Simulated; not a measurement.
# Cl2F8Cs2, r2SCAN: a self-consistent calculation at fixed positions

Program: an electronic-structure code (development build), plane waves with its own PAW datasets. The cell is a crystal's, with a point defect. It was generated, and needn't be a real material. It carries a charge of -2 e.

## Input

Lengths are in Å, energies in eV and positions fractional. Keys for the starting density, mixing and convergence are left out.

```yaml
crystal:
  lattice:
    - [-0.060795, 6.341617, 0.063698]
    - [6.441201, -0.060795, -0.06763]
    - [3.251754, 3.082438, -5.916869]
  atoms:
    - { symbol: Cl, position: [0.501275, 0.006976, 0.994217] }
    - { symbol: F, position: [0.006712, 0.504446, 0.996912] }
    - { symbol: Cs, position: [0.249692, 0.249948, 0.503699] }
    - { symbol: Cs, position: [0.747602, 0.754858, 0.497046] }
    - { symbol: F, position: [0.770988, 0.268397, 0.763136] }
    - { symbol: F, position: [0.270579, 0.464065, 0.766698] }
    - { symbol: F, position: [0.465005, 0.959428, 0.773855] }
    - { symbol: F, position: [0.965357, 0.767467, 0.764386] }
    - { symbol: Cl, position: [0.730688, 0.535559, 0.228608] }
    - { symbol: F, position: [0.229737, 0.730131, 0.2324] }
    - { symbol: F, position: [0.026169, 0.236213, 0.23771] }
    - { symbol: F, position: [0.534479, 0.036162, 0.233592] }
kpoints:
  mp_grid: { grid: [3, 3, 3], shift: [0.5, 0.5, 0.5] }
magnetization:
  spin_polarized: false
scf:
  occupations: { method: fermi_dirac, width: 0.0192 }
  lower_state_search: "off"
hamiltonian:
  pseudopotentials: { kind: paw }
  xc: r2scan
total_charge: -2
basis:
  ecutwfc: 500
```

## Result

- Free energy: -20002.2201 eV per cell, -1666.8517 eV per atom (its zero depends on the PAW datasets)
- Energy extrapolated to zero smearing: -20002.2095 eV per cell
- Valence electrons: 90
- k-points at the start of the run: 14
- Spin: not polarised

Electrons near each atom are the smooth valence density's integral over a sphere (radii in Å: Cl 1.28, F 0.96, Cs 1.40). The spheres may overlap, only waves up to 11 Å⁻¹ are summed, and the values aren't ionic charges.

| Atom | Electrons |
|---|---|
| Cl 1 | 6.17 |
| F 2 | 6.50 |
| Cs 3 | 6.78 |
| Cs 4 | 6.78 |
| F 5 | 6.65 |
| F 6 | 6.63 |
| F 7 | 6.65 |
| F 8 | 6.65 |
| Cl 9 | 6.23 |
| F 10 | 6.65 |
| F 11 | 6.65 |
| F 12 | 6.65 |

Long-wave Fourier components of the smooth valence density, as the integral over the cell of the density times exp(-iG·r), in electrons:

| h k l | d, Å | Re | Im |
|---|---|---|---|
| 0 0 1 | 5.913 | 4.60 | 1.17 |
| 0 1 1 | 5.705 | -1.50 | -0.42 |
| 1 0 0 | 5.634 | 1.47 | -0.85 |
| 0 1 0 | 5.607 | -0.54 | -0.11 |
| 1 0 1 | 5.543 | 0.43 | -0.59 |
| 1 -1 0 | 4.561 | -17.8 | 1.74 |
| 1 1 1 | 4.476 | -16.5 | 0.11 |
| 1 -1 -1 | 3.662 | -21.6 | -1.04 |
| 1 1 2 | 3.570 | -19.2 | -2.27 |
| 1 1 0 | 3.568 | -18.9 | 2.25 |
| 1 -1 1 | 3.562 | -18.1 | 0.71 |
| 0 1 2 | 3.393 | -3.14 | 0.82 |
| 1 0 -1 | 3.377 | 2.64 | -0.27 |
| 0 1 -1 | 3.332 | -1.10 | 2.00 |

This state isn't known to be the ground state.
